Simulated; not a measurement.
# SmBr3Cs, r2SCAN +U: a self-consistent calculation at fixed positions

Program: an electronic-structure code (development build), plane waves with its own PAW datasets. The cell is a known structure type with other elements put in, at an estimated volume. It was generated, and needn't be a real material.

## Input

Lengths are in Å, energies in eV and positions fractional. Keys for the starting density, mixing and convergence are left out.

```yaml
crystal:
  lattice:
    - [6.18896761, 0.0, 0.0]
    - [0.0, 6.18896761, 0.0]
    - [0.0, 0.0, 6.18896761]
  symmetry: { detect: false, time_reversal: true }
  atoms:
    - { symbol: Sm, position: [0.0, 0.0, 0.0], spin: 5.0 }
    - { symbol: Br, position: [0.5, 0.0, 0.0] }
    - { symbol: Br, position: [0.0, 0.5, 0.0] }
    - { symbol: Br, position: [0.0, 0.0, 0.5] }
    - { symbol: Cs, position: [0.5, 0.5, 0.5] }
kpoints:
  mp_grid: { grid: [3, 3, 3], shift: [0.5, 0.5, 0.5] }
magnetization:
  spin_polarized: true
scf:
  occupations: { method: gaussian, width: 0.0232 }
hamiltonian:
  pseudopotentials: { kind: paw }
  xc: r2scan
  hubbard:
    sites: [{ species: Sm, l: f, u_eff: 4.6 }]
    projectors: all-electron-ortho-atomic
basis:
  ecutwfc: 500
```

## Result

- Free energy: -22333.4306 eV per cell, -4466.6861 eV per atom (its zero depends on the PAW datasets)
- Energy extrapolated to zero smearing: -22333.4306 eV per cell
- Valence electrons: 46
- k-points at the start of the run: 14
- Spin: collinear
- Total spin moment of the cell: about 6.0 μB

Electrons near each atom are the smooth valence density's integral over a sphere (radii in Å: Sm 1.40, Br 1.40, Cs 1.40). The spheres may overlap, only waves up to 11 Å⁻¹ are summed, and the values aren't ionic charges. The spin moments are the program's own, from other spheres that don't overlap.

| Atom | Electrons | Spin moment, μB |
|---|---|---|
| Sm 1 | 13.73 | 5.93 |
| Br 2 | 6.11 | -0.02 |
| Br 3 | 6.11 | -0.02 |
| Br 4 | 6.11 | -0.02 |
| Cs 5 | 6.65 | 0.00 |

Eigenvalues of the Hubbard occupation matrices (spin up; spin down):

- Sm 1 4f: 0.00 1.00 1.00 1.00 1.00 1.00 1.00; 0.00 0.00 0.00 0.00 0.00 0.00 0.00

Long-wave Fourier components of the smooth valence density, as its integral over the cell times exp(-iG·r), in electrons:

| h k l | d, Å | Re | Im |
|---|---|---|---|
| 0 0 1 | 6.189 | 12.6 | 0.00 |
| 0 1 0 | 6.189 | 12.6 | 0.00 |
| 1 0 0 | 6.189 | 12.6 | 0.00 |
| 0 1 1 | 4.376 | 11.8 | 0.00 |
| 0 1 -1 | 4.376 | 11.8 | 0.00 |
| 1 0 1 | 4.376 | 11.8 | 0.00 |
| 1 0 -1 | 4.376 | 11.8 | 0.00 |
| 1 1 0 | 4.376 | 11.8 | 0.00 |
| 1 -1 0 | 4.376 | 11.8 | 0.00 |
| 1 1 1 | 3.573 | -5.29 | 0.00 |
| 1 1 -1 | 3.573 | -5.29 | 0.00 |
| 1 -1 1 | 3.573 | -5.29 | 0.00 |
| 1 -1 -1 | 3.573 | -5.29 | 0.00 |
| 0 0 2 | 3.095 | 21.5 | 0.00 |

This state isn't known to be the ground state. An open f shell has many self-consistent states, and a run often ends in a higher one.
